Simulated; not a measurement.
# Pd2Rh2In7, a composed functional: a self-consistent calculation at fixed positions

Program: an electronic-structure code (development build), plane waves with its own PAW datasets. The cell is a crystal's, with a point defect. It was generated, and needn't be a real material.

## Input

Lengths are in Å, energies in eV and positions fractional. Keys for the starting density, mixing and convergence are left out.

```yaml
crystal:
  lattice:
    - [8.02547, 0.016967, 0.115831]
    - [0.00863, 4.137083, 0.024942]
    - [0.105972, 0.04486, 7.62995]
  atoms:
    - { symbol: Pd, position: [0.25946, 0.035058, 0.625975] }
    - { symbol: Pd, position: [0.758591, 0.001051, 0.372944] }
    - { symbol: Rh, position: [0.228935, 0.030513, 0.188513] }
    - { symbol: Rh, position: [0.769357, 0.012828, 0.826091] }
    - { symbol: In, position: [0.075863, 0.469539, 0.305955] }
    - { symbol: In, position: [0.436134, 0.517534, 0.277756] }
    - { symbol: In, position: [0.604591, 0.436866, 0.678856] }
    - { symbol: In, position: [0.954571, 0.484533, 0.694101] }
    - { symbol: In, position: [0.259626, 0.482224, 0.923679] }
    - { symbol: In, position: [0.999325, 0.944398, 0.986554] }
    - { symbol: In, position: [0.49308, 0.98922, 0.001023] }
kpoints:
  mp_grid: { grid: [3, 4, 3], shift: [0.5, 0.5, 0.0] }
magnetization:
  spin_polarized: false
scf:
  occupations: { method: gaussian, width: 0.0284 }
  lower_state_search: "off"
hamiltonian:
  pseudopotentials: { kind: paw }
  xc: { exchange: slater, correlation: pbe }
basis:
  ecutwfc: 420
```

## Result

- Free energy: -63848.7031 eV per cell, -5804.4276 eV per atom (its zero depends on the PAW datasets)
- Energy extrapolated to zero smearing: -63848.7004 eV per cell
- Valence electrons: 161
- k-points at the start of the run: 18
- Spin: not polarised

Electrons near each atom are the smooth valence density's integral over a sphere (radii in Å: Pd 1.40, Rh 1.40, In 1.40). The spheres may overlap, only waves up to 11 Å⁻¹ are summed, and the values aren't ionic charges.

| Atom | Electrons |
|---|---|
| Pd 1 | 16.91 |
| Pd 2 | 16.83 |
| Rh 3 | 16.60 |
| Rh 4 | 16.54 |
| In 5 | 11.59 |
| In 6 | 11.44 |
| In 7 | 11.44 |
| In 8 | 11.48 |
| In 9 | 11.58 |
| In 10 | 11.88 |
| In 11 | 11.66 |

Long-wave Fourier components of the smooth valence density, as its integral over the cell times exp(-iG·r), in electrons:

| h k l | d, Å | Re | Im |
|---|---|---|---|
| 1 0 0 | 8.023 | 4.84 | -11.7 |
| 0 0 1 | 7.627 | 8.39 | 4.67 |
| 1 0 1 | 5.608 | -17.2 | -8.12 |
| 1 0 -1 | 5.451 | 16.2 | -12.0 |
| 0 1 0 | 4.137 | 26.4 | -9.34 |
| 2 0 0 | 4.011 | -21.8 | 0.03 |
| 0 0 2 | 3.814 | -21.6 | 6.33 |
| 1 1 0 | 3.683 | -1.73 | 10.5 |
| 1 -1 0 | 3.671 | 4.73 | 7.12 |
| 0 1 1 | 3.655 | 16.1 | 2.86 |
| 0 1 -1 | 3.619 | 7.73 | 8.32 |
| 2 0 1 | 3.592 | 8.16 | -1.42 |
| 2 0 -1 | 3.510 | 15.0 | 7.65 |
| 1 0 2 | 3.483 | -30.5 | 2.20 |

This state isn't known to be the ground state.
